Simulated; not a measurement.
# Sm2Pt4, PBE: a self-consistent calculation at fixed positions

Program: an electronic-structure code (development build), plane waves with its own PAW datasets. The cell matches entry 1537935 of the Crystallography Open Database, at 1.024 times its volume per atom.

## Input

Lengths are in Å, energies in eV and positions fractional. Keys for the starting density, mixing and convergence are left out.

```yaml
crystal:
  lattice:
    - [0.0, 3.86058909, 3.86058909]
    - [3.86058909, 0.0, 3.86058909]
    - [3.86058909, 3.86058909, 0.0]
  atoms:
    - { symbol: Sm, position: [0.0, 0.0, 0.0], spin: 5.0 }
    - { symbol: Sm, position: [0.25, 0.25, 0.25], spin: 5.0 }
    - { symbol: Pt, position: [0.625, 0.625, 0.625] }
    - { symbol: Pt, position: [0.125, 0.625, 0.625] }
    - { symbol: Pt, position: [0.625, 0.625, 0.125] }
    - { symbol: Pt, position: [0.625, 0.125, 0.625] }
kpoints:
  mp_grid: { grid: [4, 4, 4], shift: [0.0, 0.0, 0.0] }
magnetization:
  spin_polarized: true
scf:
  occupations: { method: fermi_dirac }
hamiltonian:
  pseudopotentials: { kind: paw }
  xc: pbe
basis:
  ecutwfc: 420
```

## Result

- Free energy: -66587.3917 eV per cell, -11097.8986 eV per atom (its zero depends on the PAW datasets)
- Energy extrapolated to zero smearing: -66587.1210 eV per cell
- Valence electrons: 104
- k-points at the start of the run: 36 (the crystal's symmetry wasn't imposed)
- Spin: collinear
- Total spin moment of the cell: about 11.5 μB

Electrons near each atom are the smooth valence density's integral over a sphere (radii in Å: Sm 1.40, Pt 1.40). The spheres may overlap, only waves up to 11 Å⁻¹ are summed, and the values aren't ionic charges. The spin moments are the program's own, from other spheres that don't overlap.

| Atom | Electrons | Spin moment, μB |
|---|---|---|
| Sm 1 | 13.81 | 5.61 |
| Sm 2 | 13.81 | 5.61 |
| Pt 3 | 17.09 | -0.05 |
| Pt 4 | 17.09 | -0.05 |
| Pt 5 | 17.09 | -0.05 |
| Pt 6 | 17.09 | -0.05 |

Long-wave Fourier components of the smooth valence density, as its integral over the cell times exp(-iG·r), in electrons:

| h k l | d, Å | Re | Im |
|---|---|---|---|
| 0 1 0 | 4.458 | -8.35 | 8.35 |
| 1 0 0 | 4.458 | -8.35 | 8.35 |
| 0 0 1 | 4.458 | -8.35 | 8.35 |
| 1 1 1 | 4.458 | -8.35 | -8.35 |
| 1 2 1 | 2.730 | 15.7 | 0.00 |
| 1 -1 0 | 2.730 | 15.7 | 0.00 |
| 2 1 1 | 2.730 | 15.7 | 0.00 |
| 0 1 -1 | 2.730 | 15.7 | 0.00 |
| 1 0 -1 | 2.730 | 15.7 | 0.00 |
| 1 1 2 | 2.730 | 15.7 | 0.00 |
| 0 2 1 | 2.328 | 18.0 | 18.0 |
| 1 1 -1 | 2.328 | 18.0 | -18.0 |
| 1 2 0 | 2.328 | 18.0 | 18.0 |
| 1 -1 1 | 2.328 | 18.0 | -18.0 |

This state isn't known to be the ground state. An open f shell has many self-consistent states, and a run often ends in a higher one.
